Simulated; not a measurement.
# Ni2Ti2As2, PBE +U with spin-orbit coupling: a self-consistent calculation at fixed positions

Program: an electronic-structure code (development build), plane waves with its own PAW datasets. The cell is a known structure type with other elements put in, at an estimated volume. It was generated, and needn't be a real material.

## Input

Lengths are in Å, energies in eV and positions fractional. Keys for the starting density, mixing and convergence are left out.

```yaml
crystal:
  lattice:
    - [0.0, 3.692814, 0.0]
    - [3.692814, 0.0, 0.0]
    - [1.846407, 1.846407, -7.205894]
  atoms:
    - { symbol: Ni, position: [0.32097, 0.32097, 0.35806], spin: 2, spin_axis: [0.86022, -0.39355, 0.32427] }
    - { symbol: Ni, position: [0.67903, 0.67903, 0.64194], spin: 2, spin_axis: [0.86022, -0.39355, 0.32427] }
    - { symbol: Ti, position: [0.5, 0.0, 0.0], spin: 1, spin_axis: [0.86022, -0.39355, 0.32427] }
    - { symbol: Ti, position: [0.0, 0.5, 0.0], spin: 1, spin_axis: [0.86022, -0.39355, 0.32427] }
    - { symbol: As, position: [0.13029, 0.13029, 0.73942] }
    - { symbol: As, position: [0.86971, 0.86971, 0.26058] }
kpoints:
  mp_grid: { grid: [5, 5, 3], shift: [0.5, 0.5, 0.0] }
magnetization:
  noncollinear: true
  spin_orbit: true
scf:
  occupations: { method: fermi_dirac }
hamiltonian:
  pseudopotentials: { kind: paw_fr }
  xc: pbe
  hubbard:
    sites:
      - { species: Ni, l: d, u_eff: 6.69 }
      - { species: Ti, l: d, u_eff: 3.15 }
    projectors: all-electron-ortho-atomic
basis:
  ecutwfc: 420
```

## Result

- Free energy: -26383.1432 eV per cell, -4397.1905 eV per atom (its zero depends on the PAW datasets)
- Energy extrapolated to zero smearing: -26383.1125 eV per cell
- Valence electrons: 90
- k-points at the start of the run: 38
- Spin: spinor wavefunctions
- Total spin moment of the cell: about (-0.6, 0.1, 1.8) μB

Electrons near each atom are the smooth valence density's integral over a sphere (radii in Å: Ni 1.38, Ti 1.40, As 1.40). The spheres may overlap, only waves up to 11 Å⁻¹ are summed, and the values aren't ionic charges. The spin moments are the program's own, under a smooth weight round each atom that overlaps its neighbours', so an atom can show some of a neighbour's spin and they needn't add up to the total.

| Atom | Electrons | Spin moment (x, y, z), μB |
|---|---|---|
| Ni 1 | 17.21 | -0.23, 0.04, 0.73 |
| Ni 2 | 17.21 | -0.23, 0.04, 0.73 |
| Ti 3 | 11.19 | 0.71, 0.06, 0.35 |
| Ti 4 | 11.19 | -0.79, -0.04, -0.09 |
| As 5 | 14.30 | 0.00, 0.00, -0.01 |
| As 6 | 14.30 | 0.00, 0.00, -0.01 |

Eigenvalues of the Hubbard occupation matrices (spin and orbital together):

- Ni 1 3d: 0.05 0.94 0.96 0.97 0.97 0.98 0.98 0.98 0.99 0.99
- Ni 2 3d: 0.05 0.94 0.96 0.97 0.97 0.98 0.98 0.98 0.99 0.99
- Ti 3 3d: 0.13 0.15 0.17 0.17 0.17 0.21 0.25 0.30 0.63 0.81
- Ti 4 3d: 0.13 0.15 0.17 0.17 0.17 0.21 0.25 0.30 0.63 0.81

Long-wave Fourier components of the smooth valence density, as its integral over the cell times exp(-iG·r), in electrons:

| h k l | d, Å | Re | Im |
|---|---|---|---|
| 0 0 1 | 7.206 | -1.57 | 0.00 |
| 0 0 2 | 3.603 | -11.8 | 0.00 |
| 0 1 0 | 3.577 | 2.59 | 0.00 |
| 0 1 1 | 3.577 | 2.59 | 0.00 |
| 1 0 0 | 3.577 | 2.59 | 0.00 |
| 1 0 1 | 3.577 | 2.59 | 0.00 |
| 0 1 2 | 2.928 | 10.8 | 0.00 |
| 0 1 -1 | 2.928 | 10.8 | 0.00 |
| 1 0 2 | 2.928 | 10.8 | 0.00 |
| 1 0 -1 | 2.928 | 10.8 | 0.00 |
| 1 1 1 | 2.611 | 30.7 | 0.00 |
| 1 -1 0 | 2.611 | 30.7 | 0.00 |
| 1 1 0 | 2.455 | -28.6 | 0.00 |
| 1 1 2 | 2.455 | -28.6 | 0.00 |

This state isn't known to be the ground state.
